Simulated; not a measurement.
# Si2Er2Al, PBE: a self-consistent calculation at fixed positions

Program: an electronic-structure code (development build), plane waves with its own PAW datasets. The cell matches entry 1526750 of the Crystallography Open Database, at 1.030 times its volume per atom.

## Input

Lengths are in Å, energies in eV and positions fractional. Keys for the starting density, mixing and convergence are left out.

```yaml
crystal:
  lattice:
    - [-4.30735108, 2.88823318, 2.02565191]
    - [4.30735108, -2.88823318, 2.02565191]
    - [4.30735108, 2.88823318, -2.02565191]
  atoms:
    - { symbol: Si, position: [0.79, 0.5, 0.29] }
    - { symbol: Si, position: [0.21, 0.5, 0.71] }
    - { symbol: Er, position: [0.5, 0.21218, 0.71218], spin: -1.46 }
    - { symbol: Er, position: [0.5, 0.78782, 0.28782], spin: -1.46 }
    - { symbol: Al, position: [0.0, 0.0, 0.0] }
kpoints:
  mp_grid: { grid: [5, 5, 4], shift: [0.5, 0.5, 0.0] }
magnetization:
  spin_polarized: true
scf:
  occupations: { method: fermi_dirac }
  lower_state_search: "off"
hamiltonian:
  pseudopotentials: { kind: paw }
  xc: pbe
basis:
  ecutwfc: 420
```

## Result

- Free energy: -25986.7260 eV per cell, -5197.3452 eV per atom (its zero depends on the PAW datasets)
- Valence electrons: 55
- Spin: collinear
- Total spin moment of the cell: about -5.3 μB

Electrons near each atom are the smooth valence density's integral over a sphere (radii in Å: Si 1.40, Er 1.40, Al 1.40). The spheres may overlap, only waves up to 11 Å⁻¹ are summed, and the values aren't ionic charges. The spin moments are the program's own, from other spheres that don't overlap.

| Atom | Electrons | Spin moment, μB |
|---|---|---|
| Si 1 | 3.47 | 0.00 |
| Si 2 | 3.47 | 0.00 |
| Er 3 | 19.97 | -2.64 |
| Er 4 | 19.97 | -2.64 |
| Al 5 | 2.13 | 0.01 |

Long-wave Fourier components of the smooth valence density, as its integral over the cell times exp(-iG·r), in electrons:

| h k l | d, Å | Re | Im |
|---|---|---|---|
| 0 0 1 | 4.798 | -8.19 | 0.00 |
| 1 -1 0 | 4.798 | -8.19 | 0.00 |
| 1 -1 -1 | 4.307 | -25.3 | 0.00 |
| 0 1 0 | 3.666 | 5.13 | 0.00 |
| 1 0 -1 | 3.666 | 5.13 | 0.00 |
| 0 1 -1 | 3.317 | -29.3 | 0.00 |
| 1 0 0 | 3.317 | -29.3 | 0.00 |
| 1 -1 1 | 2.888 | 26.8 | 0.00 |
| 0 1 1 | 2.628 | 23.9 | 0.00 |
| 1 0 -2 | 2.628 | 23.9 | 0.00 |
| 1 -2 0 | 2.628 | 23.9 | 0.00 |
| 2 -1 -1 | 2.628 | 23.9 | 0.00 |
| 1 -1 -2 | 2.571 | 16.7 | 0.00 |
| 2 -2 -1 | 2.571 | 16.7 | 0.00 |

This state isn't known to be the ground state. An open f shell has many self-consistent states, and a run often ends in a higher one.
